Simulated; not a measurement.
# Zn2C2O6, PBE: a self-consistent calculation at fixed positions

Program: an electronic-structure code (development build), plane waves with its own PAW datasets. The cell matches entry 9000099 of the Crystallography Open Database, at 1.011 times its volume per atom.

## Input

Lengths are in Å, energies in eV and positions fractional. Keys for the starting density, mixing and convergence are left out.

```yaml
crystal:
  lattice:
    - [4.669576, 0.0, 0.0]
    - [-2.334788, 4.043978, 0.0]
    - [-2.334788, 1.347993, 5.026388]
  atoms:
    - { symbol: Zn, position: [0.0, 0.0, 0.0] }
    - { symbol: Zn, position: [0.5, 0.5, 0.5] }
    - { symbol: C, position: [0.25, 0.75, 0.75] }
    - { symbol: C, position: [0.75, 0.25, 0.25] }
    - { symbol: O, position: [0.5264, 0.75, 0.75] }
    - { symbol: O, position: [0.25, 0.0264, 0.75] }
    - { symbol: O, position: [0.9736, 0.4736, 0.75] }
    - { symbol: O, position: [0.4736, 0.25, 0.25] }
    - { symbol: O, position: [0.75, 0.9736, 0.25] }
    - { symbol: O, position: [0.0264, 0.5264, 0.25] }
kpoints:
  mp_grid: { grid: [5, 5, 4], shift: [0.5, 0.5, 0.5] }
magnetization:
  spin_polarized: false
scf:
  occupations: { method: fermi_dirac }
  lower_state_search: "off"
hamiltonian:
  pseudopotentials: { kind: paw }
  xc: pbe
basis:
  ecutwfc: 420
```

## Result

- Free energy: -10543.7619 eV per cell, -1054.3762 eV per atom (its zero depends on the PAW datasets)
- Energy extrapolated to zero smearing: -10543.7619 eV per cell
- Valence electrons: 68
- k-points at the start of the run: 30
- Spin: not polarised

Electrons near each atom are the smooth valence density's integral over a sphere (radii in Å: Zn 1.40, C 1.06, O 0.95). The spheres may overlap, only waves up to 11 Å⁻¹ are summed, and the values aren't ionic charges.

| Atom | Electrons |
|---|---|
| Zn 1 | 11.37 |
| Zn 2 | 11.37 |
| C 3 | 5.89 |
| C 4 | 5.89 |
| O 5 | 5.98 |
| O 6 | 5.98 |
| O 7 | 5.98 |
| O 8 | 5.98 |
| O 9 | 5.98 |
| O 10 | 5.98 |

Long-wave Fourier components of the smooth valence density, as its integral over the cell times exp(-iG·r), in electrons:

| h k l | d, Å | Re | Im |
|---|---|---|---|
| 0 1 1 | 3.564 | 6.91 | 0.00 |
| 1 -1 0 | 3.564 | 6.91 | 0.00 |
| 1 0 -1 | 3.564 | 6.91 | 0.00 |
| 0 1 -1 | 2.757 | 25.2 | 0.00 |
| 1 0 1 | 2.757 | 25.2 | 0.00 |
| 1 -1 -2 | 2.757 | 25.2 | 0.00 |
| 0 0 2 | 2.513 | -11.6 | 0.00 |
| 1 -2 -1 | 2.335 | 8.01 | 0.00 |
| 1 1 0 | 2.335 | 8.01 | 0.00 |
| 2 -1 -1 | 2.335 | 8.01 | 0.00 |
| 1 -2 0 | 2.118 | 15.0 | 0.00 |
| 1 -2 -2 | 2.118 | -15.0 | 0.00 |
| 1 1 1 | 2.118 | 15.0 | 0.00 |
| 1 1 -1 | 2.118 | -15.0 | 0.00 |

This state isn't known to be the ground state.
